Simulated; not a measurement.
# Al2V4O8, PBE: a self-consistent calculation at fixed positions

Program: an electronic-structure code (development build), plane waves with its own PAW datasets. The cell is strained, with displaced atoms. It was generated, and needn't be a real material.

## Input

Lengths are in Å, energies in eV and positions fractional. Keys for the starting density, mixing and convergence are left out.

```yaml
crystal:
  lattice:
    - [0.006094, 4.220292, 4.231833]
    - [4.202899, 0.006284, 4.231643]
    - [4.204872, 4.222076, 0.004311]
  atoms:
    - { symbol: Al, position: [0.987087, 0.999261, 0.005947] }
    - { symbol: Al, position: [0.239415, 0.255152, 0.251155] }
    - { symbol: V, position: [0.62526, 0.634077, 0.637226] }
    - { symbol: V, position: [0.11992, 0.627015, 0.619909] }
    - { symbol: V, position: [0.616947, 0.614905, 0.134102] }
    - { symbol: V, position: [0.643998, 0.12367, 0.627066] }
    - { symbol: O, position: [0.384032, 0.386733, 0.373146] }
    - { symbol: O, position: [0.384116, 0.889687, 0.86335] }
    - { symbol: O, position: [0.346791, 0.382697, 0.874226] }
    - { symbol: O, position: [0.890418, 0.392556, 0.849293] }
    - { symbol: O, position: [0.896383, 0.36615, 0.371157] }
    - { symbol: O, position: [0.901881, 0.866655, 0.868671] }
    - { symbol: O, position: [0.379331, 0.87278, 0.37813] }
    - { symbol: O, position: [0.876714, 0.862661, 0.39149] }
kpoints:
  mp_grid: { grid: [4, 4, 4], shift: [0.5, 0.5, 0.0] }
magnetization:
  spin_polarized: false
scf:
  occupations: { method: fermi_dirac }
  lower_state_search: "off"
hamiltonian:
  pseudopotentials: { kind: paw }
  xc: pbe
basis:
  ecutwfc: 420
```

## Result

- Free energy: -17275.1244 eV per cell, -1233.9375 eV per atom (its zero depends on the PAW datasets)
- Energy extrapolated to zero smearing: -17274.9525 eV per cell
- Valence electrons: 106
- k-points at the start of the run: 32
- Spin: not polarised

Electrons near each atom are the smooth valence density's integral over a sphere (radii in Å: Al 1.40, V 1.40, O 0.95). The spheres may overlap, only waves up to 11 Å⁻¹ are summed, and the values aren't ionic charges.

| Atom | Electrons |
|---|---|
| Al 1 | 3.35 |
| Al 2 | 3.82 |
| V 3 | 12.50 |
| V 4 | 12.81 |
| V 5 | 12.45 |
| V 6 | 12.42 |
| O 7 | 5.76 |
| O 8 | 5.73 |
| O 9 | 5.74 |
| O 10 | 5.77 |
| O 11 | 5.80 |
| O 12 | 5.78 |
| O 13 | 5.73 |
| O 14 | 5.78 |

Long-wave Fourier components of the smooth valence density, as the integral over the cell of the density times exp(-iG·r), in electrons:

| h k l | d, Å | Re | Im |
|---|---|---|---|
| 1 1 1 | 4.875 | -13.7 | -15.3 |
| 0 0 1 | 4.868 | -15.0 | 14.9 |
| 1 0 0 | 4.865 | -11.0 | 12.6 |
| 0 1 0 | 4.865 | -14.4 | 14.6 |
| 1 1 0 | 4.230 | -0.63 | 0.06 |
| 1 0 1 | 4.218 | -2.06 | 0.11 |
| 0 1 1 | 4.201 | -1.81 | 0.14 |
| 2 1 1 | 2.988 | 0.66 | 3.10 |
| 0 1 -1 | 2.985 | 0.99 | -1.82 |
| 1 2 1 | 2.982 | 0.99 | 5.53 |
| 1 1 2 | 2.979 | 0.93 | 2.18 |
| 1 0 -1 | 2.979 | 0.70 | -3.40 |
| 1 -1 0 | 2.974 | 0.73 | 1.64 |
| 2 2 1 | 2.550 | 7.84 | -12.9 |

This state isn't known to be the ground state.
